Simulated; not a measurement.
# P4Cu2Y2, a composed functional: a self-consistent calculation at fixed positions

Program: an electronic-structure code (development build), plane waves with its own PAW datasets. The cell matches entry 1531280 of the Crystallography Open Database, at 1.041 times its volume per atom.

## Input

Lengths are in Å, energies in eV and positions fractional. Keys for the starting density, mixing and convergence are left out.

```yaml
crystal:
  lattice:
    - [2.680149, 2.709082, 0.0]
    - [2.680149, -2.709082, 0.0]
    - [0.0, 0.0, -9.82257]
  atoms:
    - { symbol: P, position: [0.25, 0.25, 0.0] }
    - { symbol: P, position: [0.75, 0.75, 0.0] }
    - { symbol: Cu, position: [0.25, 0.25, 0.5] }
    - { symbol: Cu, position: [0.75, 0.75, 0.5] }
    - { symbol: "Y", position: [0.25, 0.75, 0.76584] }
    - { symbol: "Y", position: [0.75, 0.25, 0.23416] }
    - { symbol: P, position: [0.25, 0.75, 0.3414] }
    - { symbol: P, position: [0.75, 0.25, 0.6586] }
kpoints:
  mp_grid: { grid: [4, 4, 1], shift: [0, 0, 0] }
magnetization:
  spin_polarized: false
scf:
  occupations: { method: fermi_dirac, width: 0.1172 }
hamiltonian:
  pseudopotentials: { kind: paw }
  xc:
    exchange: pbe
    correlation: pbe
    exx: { coeff: 0.448, omega: 0.114 }
basis:
  ecutwfc: 420
```

## Result

The hybrid ran on the mesh above. Its free energy and density were then corrected to a 5×5×2 mesh, by adding the change that a PBE run showed between the two meshes.

- Free energy: -23987.4569 eV per cell, -2998.4321 eV per atom (its zero depends on the PAW datasets)
- Valence electrons: 80
- k-points at the start of the run: 7
- Spin: not polarised

Electrons near each atom are the smooth valence density's integral over a sphere (radii in Å: P 1.39, Cu 1.40, Y 1.40). The spheres may overlap, only waves up to 11 Å⁻¹ are summed, and the values aren't ionic charges.

| Atom | Electrons |
|---|---|
| P 1 | 4.34 |
| P 2 | 4.34 |
| Cu 3 | 18.80 |
| Cu 4 | 18.80 |
| Y 5 | 8.79 |
| Y 6 | 8.79 |
| P 7 | 4.70 |
| P 8 | 4.70 |

Long-wave Fourier components of the smooth valence density, as its integral over the cell times exp(-iG·r), in electrons:

| h k l | d, Å | Re | Im |
|---|---|---|---|
| 0 0 1 | 9.823 | -30.8 | 0.00 |
| 0 0 2 | 4.911 | 22.5 | 0.00 |
| 0 1 1 | 3.553 | -8.06 | 0.00 |
| 0 1 -1 | 3.553 | 8.06 | 0.00 |
| 1 0 1 | 3.553 | 8.06 | 0.00 |
| 1 0 -1 | 3.553 | -8.06 | 0.00 |
| 0 0 3 | 3.274 | -25.5 | 0.00 |
| 0 1 2 | 3.011 | -5.36 | 0.00 |
| 0 1 -2 | 3.011 | 5.36 | 0.00 |
| 1 0 2 | 3.011 | 5.36 | 0.00 |
| 1 0 -2 | 3.011 | -5.36 | 0.00 |
| 1 -1 0 | 2.709 | 18.8 | 0.00 |
| 1 1 0 | 2.680 | -18.8 | 0.00 |
| 1 -1 1 | 2.612 | -24.5 | 0.00 |

This state isn't known to be the ground state.
